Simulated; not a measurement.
# B4C8N4, a composed functional: a self-consistent calculation at fixed positions

Program: an electronic-structure code (development build), plane waves with its own PAW datasets. The cell is a slab in vacuum. It was generated, and needn't be a real material.

## Input

Lengths are in Å, energies in eV and positions fractional. Keys for the starting density, mixing and convergence are left out.

```yaml
crystal:
  lattice:
    - [2.505564, 0.0, 0.0]
    - [0.041224, -3.567843, 0.0]
    - [0.0, 0.0, 25.88744316]
  atoms:
    - { symbol: B, position: [0.507773, 0.149808, 0.33128994] }
    - { symbol: B, position: [0.508043, 0.123749, 0.42787755] }
    - { symbol: B, position: [0.509532, 0.131935, 0.52454908] }
    - { symbol: B, position: [0.48868, 0.114394, 0.62377266] }
    - { symbol: C, position: [0.998818, 0.877194, 0.32834452] }
    - { symbol: C, position: [0.984452, 0.830246, 0.42581553] }
    - { symbol: C, position: [0.962699, 0.887036, 0.5249477] }
    - { symbol: C, position: [0.034328, 0.870999, 0.61977974] }
    - { symbol: C, position: [0.018983, 0.642198, 0.37965755] }
    - { symbol: C, position: [0.943793, 0.635112, 0.47227996] }
    - { symbol: C, position: [0.95508, 0.594982, 0.57155599] }
    - { symbol: C, position: [0.982796, 0.619428, 0.67165548] }
    - { symbol: "N", position: [0.489258, 0.339475, 0.37882285] }
    - { symbol: "N", position: [0.474057, 0.350323, 0.47558354] }
    - { symbol: "N", position: [0.451516, 0.405212, 0.56892826] }
    - { symbol: "N", position: [0.514687, 0.347766, 0.66627864] }
kpoints:
  mp_grid: { grid: [7, 5, 1], shift: [0.0, 0.0, 0.0] }
magnetization:
  spin_polarized: false
scf:
  occupations: { method: methfessel_paxton, width: 0.0862 }
  lower_state_search: "off"
hamiltonian:
  pseudopotentials: { kind: paw }
  xc: { exchange: rpw86, correlation: pbe }
efield:
  axis: 3
  dipole_correction: true
basis:
  ecutwfc: 420
```

## Result

- Free energy: -4213.9239 eV per cell, -263.3702 eV per atom (its zero depends on the PAW datasets)
- Energy extrapolated to zero smearing: -4213.9243 eV per cell
- Valence electrons: 64
- k-points at the start of the run: 18
- Spin: not polarised

Electrons near each atom are the smooth valence density's integral over a sphere (radii in Å: B 1.15, C 1.06, N 1.02). The spheres may overlap, only waves up to 11 Å⁻¹ are summed, and the values aren't ionic charges.

| Atom | Electrons |
|---|---|
| B 1 | 3.96 |
| B 2 | 4.52 |
| B 3 | 4.84 |
| B 4 | 4.63 |
| C 5 | 4.18 |
| C 6 | 5.12 |
| C 7 | 4.67 |
| C 8 | 4.59 |
| C 9 | 4.55 |
| C 10 | 4.55 |
| C 11 | 4.87 |
| C 12 | 3.95 |
| N 13 | 5.51 |
| N 14 | 5.50 |
| N 15 | 5.68 |
| N 16 | 5.27 |

Long-wave Fourier components of the smooth valence density, as the integral over the cell of the density times exp(-iG·r), in electrons:

| h k l | d, Å | Re | Im |
|---|---|---|---|
| 0 0 1 | 25.887 | -49.1 | 0.72 |
| 0 0 2 | 12.944 | 16.8 | -0.45 |
| 0 0 3 | 8.629 | 8.06 | -0.63 |
| 0 0 4 | 6.472 | -11.9 | 1.23 |
| 0 0 5 | 5.178 | 1.81 | -0.30 |
| 0 0 6 | 4.315 | 6.27 | -1.53 |
| 0 0 7 | 3.698 | -4.50 | 2.25 |
| 0 1 0 | 3.568 | -4.41 | -0.65 |
| 0 1 1 | 3.534 | 4.60 | -3.10 |
| 0 1 -1 | 3.534 | 2.62 | 4.07 |
| 0 1 2 | 3.440 | -2.52 | 2.78 |
| 0 1 -2 | 3.440 | -1.03 | -2.91 |
| 0 1 3 | 3.297 | -0.37 | 0.85 |
| 0 1 -3 | 3.297 | 0.47 | -1.47 |

This state isn't known to be the ground state.
